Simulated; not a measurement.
# Sr2V2O6, r2SCAN: a self-consistent calculation at fixed positions

Program: an electronic-structure code (development build), plane waves with its own PAW datasets. The cell matches entry 1512117 of the Crystallography Open Database, at 0.981 times its volume per atom.

## Input

Lengths are in Å, energies in eV and positions fractional. Keys for the starting density, mixing and convergence are left out.

```yaml
crystal:
  lattice:
    - [3.81621671, 0.0, 0.0]
    - [0.0, 7.63243341, 0.0]
    - [0.0, 0.0, 3.81621671]
  atoms:
    - { symbol: Sr, position: [0.5, 0.25, 0.5] }
    - { symbol: Sr, position: [0.5, 0.75, 0.5] }
    - { symbol: V, position: [0.0, 0.0, 0.0] }
    - { symbol: V, position: [0.0, 0.5, 0.0] }
    - { symbol: O, position: [0.5, 0.0, 0.0] }
    - { symbol: O, position: [0.5, 0.5, 0.0] }
    - { symbol: O, position: [0.0, 0.25, 0.0] }
    - { symbol: O, position: [0.0, 0.75, 0.0] }
    - { symbol: O, position: [0.0, 0.0, 0.5] }
    - { symbol: O, position: [0.0, 0.5, 0.5] }
kpoints:
  mp_grid: { grid: [5, 3, 5], shift: [0.5, 0.0, 0.5] }
magnetization:
  spin_polarized: true
scf:
  occupations: { method: methfessel_paxton, width: 0.2295 }
hamiltonian:
  pseudopotentials: { kind: paw }
  xc: r2scan
basis:
  ecutwfc: 500
```

## Result

- Free energy: -16370.6437 eV per cell, -1637.0644 eV per atom (its zero depends on the PAW datasets)
- Energy extrapolated to zero smearing: -16370.6509 eV per cell
- Valence electrons: 82
- k-points at the start of the run: 38 (the crystal's symmetry wasn't imposed)
- Spin: collinear
- Total spin moment of the cell: about 0.0 μB

Electrons near each atom are the smooth valence density's integral over a sphere (radii in Å: Sr 1.40, V 1.40, O 0.95). The spheres may overlap, only waves up to 11 Å⁻¹ are summed, and the values aren't ionic charges. The spin moments are the program's own, from other spheres that don't overlap.

| Atom | Electrons | Spin moment, μB |
|---|---|---|
| Sr 1 | 8.09 | 0.00 |
| Sr 2 | 8.09 | 0.00 |
| V 3 | 13.61 | 0.54 |
| V 4 | 13.61 | -0.54 |
| O 5 | 5.79 | -0.04 |
| O 6 | 5.79 | 0.04 |
| O 7 | 5.80 | 0.00 |
| O 8 | 5.80 | 0.00 |
| O 9 | 5.79 | -0.04 |
| O 10 | 5.79 | 0.04 |

Long-wave Fourier components of the smooth valence density, as its integral over the cell times exp(-iG·r), in electrons:

| h k l | d, Å | Re | Im |
|---|---|---|---|
| 0 0 1 | 3.816 | 17.3 | 0.00 |
| 1 0 0 | 3.816 | 17.3 | 0.00 |
| 0 2 0 | 3.816 | 17.2 | 0.00 |
| 1 0 1 | 2.699 | 14.8 | 0.00 |
| 1 0 -1 | 2.699 | 14.8 | 0.00 |
| 0 2 1 | 2.699 | 14.7 | 0.00 |
| 0 2 -1 | 2.699 | 14.7 | 0.00 |
| 1 2 0 | 2.699 | 14.7 | 0.00 |
| 1 -2 0 | 2.699 | 14.7 | 0.00 |
| 1 2 1 | 2.203 | -14.0 | 0.00 |
| 1 2 -1 | 2.203 | -14.0 | 0.00 |
| 1 -2 1 | 2.203 | -14.0 | 0.00 |
| 1 -2 -1 | 2.203 | -14.0 | 0.00 |
| 0 0 2 | 1.908 | 31.8 | 0.00 |

This state isn't known to be the ground state.
